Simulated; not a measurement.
# Mo6Sn2, PBE: a self-consistent calculation at fixed positions

Program: an electronic-structure code (development build), plane waves with its own PAW datasets. The cell is strained, with displaced atoms. It was generated, and needn't be a real material.

## Input

Lengths are in Å, energies in eV and positions fractional. Keys for the starting density, mixing and convergence are left out.

```yaml
crystal:
  lattice:
    - [5.106415, 0.183808, -0.038233]
    - [0.183808, 5.085349, 0.119137]
    - [-0.038233, 0.119137, 5.206488]
  atoms:
    - { symbol: Mo, position: [0.232493, 0.971571, 0.467914] }
    - { symbol: Mo, position: [0.464082, 0.783785, 0.007319] }
    - { symbol: Mo, position: [0.73579, 0.996998, 0.514953] }
    - { symbol: Mo, position: [0.516748, 0.283325, 0.004981] }
    - { symbol: Mo, position: [0.986877, 0.494071, 0.762466] }
    - { symbol: Mo, position: [0.000212, 0.513958, 0.243045] }
    - { symbol: Sn, position: [0.97441, 0.002543, 0.981193] }
    - { symbol: Sn, position: [0.504369, 0.481456, 0.522339] }
kpoints:
  mp_grid: { grid: [4, 4, 4], shift: [0.0, 0.5, 0.0] }
magnetization:
  spin_polarized: false
scf:
  occupations: { method: fermi_dirac }
  lower_state_search: "off"
hamiltonian:
  pseudopotentials: { kind: paw }
  xc: pbe
basis:
  ecutwfc: 420
```

## Result

- Free energy: -41782.6728 eV per cell, -5222.8341 eV per atom (its zero depends on the PAW datasets)
- Energy extrapolated to zero smearing: -41782.5839 eV per cell
- Valence electrons: 112
- k-points at the start of the run: 32
- Spin: not polarised

Electrons near each atom are the smooth valence density's integral over a sphere (radii in Å: Mo 1.40, Sn 1.40). The spheres may overlap, only waves up to 11 Å⁻¹ are summed, and the values aren't ionic charges.

| Atom | Electrons |
|---|---|
| Mo 1 | 12.76 |
| Mo 2 | 12.78 |
| Mo 3 | 12.80 |
| Mo 4 | 12.84 |
| Mo 5 | 12.80 |
| Mo 6 | 12.72 |
| Sn 7 | 12.76 |
| Sn 8 | 12.69 |

Long-wave Fourier components of the smooth valence density, as its integral over the cell times exp(-iG·r), in electrons:

| h k l | d, Å | Re | Im |
|---|---|---|---|
| 0 0 1 | 5.202 | 1.69 | 0.84 |
| 1 0 0 | 5.096 | 0.40 | 1.73 |
| 0 1 0 | 5.071 | -0.03 | 1.27 |
| 1 1 0 | 3.733 | 5.15 | 1.85 |
| 0 1 1 | 3.720 | 1.28 | -2.12 |
| 1 0 -1 | 3.672 | 5.28 | -0.12 |
| 1 0 1 | 3.609 | -2.27 | 0.20 |
| 0 1 -1 | 3.549 | -2.16 | 0.34 |
| 1 -1 0 | 3.471 | -3.73 | -1.69 |
| 1 1 1 | 3.065 | -0.81 | 1.16 |
| 1 1 -1 | 3.002 | 1.15 | -1.90 |
| 1 -1 -1 | 2.948 | 0.11 | -0.55 |
| 1 -1 1 | 2.830 | -4.61 | 3.79 |
| 0 0 2 | 2.601 | 26.4 | 0.48 |

This state isn't known to be the ground state.
